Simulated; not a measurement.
# I2O4Sr2Bi2, r2SCAN: a self-consistent calculation at fixed positions

Program: an electronic-structure code (development build), plane waves with its own PAW datasets. The cell matches entry 1533335 of the Crystallography Open Database, at 0.972 times its volume per atom.

## Input

Lengths are in Å, energies in eV and positions fractional. Keys for the starting density, mixing and convergence are left out.

```yaml
crystal:
  lattice:
    - [5.817569, 0.0, 0.0]
    - [2.908784, -6.704128, 0.0]
    - [0.0, 0.0, -5.682836]
  atoms:
    - { symbol: I, position: [0.7445, 0.511, 0.75] }
    - { symbol: I, position: [0.2555, 0.489, 0.25] }
    - { symbol: O, position: [0.247, 0.0, 0.0] }
    - { symbol: O, position: [0.753, 0.0, 0.5] }
    - { symbol: O, position: [0.753, 0.0, 0.0] }
    - { symbol: O, position: [0.247, 0.0, 0.5] }
    - { symbol: Sr, position: [0.405, 0.19, 0.75] }
    - { symbol: Sr, position: [0.595, 0.81, 0.25] }
    - { symbol: Bi, position: [0.0739, 0.8522, 0.75] }
    - { symbol: Bi, position: [0.9261, 0.1478, 0.25] }
kpoints:
  mp_grid: { grid: [4, 3, 3], shift: [0.0, 0.0, 0.5] }
magnetization:
  spin_polarized: false
scf:
  occupations: { method: fermi_dirac }
  lower_state_search: "off"
hamiltonian:
  pseudopotentials: { kind: paw }
  xc: r2scan
basis:
  ecutwfc: 500
```

## Result

- Free energy: -49272.1978 eV per cell, -4927.2198 eV per atom (its zero depends on the PAW datasets)
- Energy extrapolated to zero smearing: -49272.1978 eV per cell
- Valence electrons: 108
- k-points at the start of the run: 14
- Spin: not polarised

Electrons near each atom are the smooth valence density's integral over a sphere (radii in Å: I 1.40, O 0.95, Sr 1.40, Bi 1.40). The spheres may overlap, only waves up to 11 Å⁻¹ are summed, and the values aren't ionic charges.

| Atom | Electrons |
|---|---|
| I 1 | 15.17 |
| I 2 | 15.17 |
| O 3 | 5.70 |
| O 4 | 5.70 |
| O 5 | 5.70 |
| O 6 | 5.70 |
| Sr 7 | 8.14 |
| Sr 8 | 8.14 |
| Bi 9 | 12.71 |
| Bi 10 | 12.71 |

Long-wave Fourier components of the smooth valence density, as its integral over the cell times exp(-iG·r), in electrons:

| h k l | d, Å | Re | Im |
|---|---|---|---|
| 0 1 0 | 6.704 | 14.2 | 0.00 |
| 1 0 0 | 5.337 | 8.05 | 0.00 |
| 1 1 0 | 5.337 | 8.05 | 0.00 |
| 0 1 1 | 4.335 | -6.53 | 0.00 |
| 0 1 -1 | 4.335 | 6.53 | 0.00 |
| 1 0 1 | 3.890 | -8.96 | 0.00 |
| 1 0 -1 | 3.890 | 8.96 | 0.00 |
| 1 1 1 | 3.890 | 8.96 | 0.00 |
| 1 1 -1 | 3.890 | -8.96 | 0.00 |
| 1 2 0 | 3.544 | 8.17 | 0.00 |
| 1 -1 0 | 3.544 | 8.17 | 0.00 |
| 0 2 0 | 3.352 | 28.7 | 0.00 |
| 1 2 1 | 3.007 | -44.9 | 0.00 |
| 1 2 -1 | 3.007 | 44.9 | 0.00 |

This state isn't known to be the ground state.
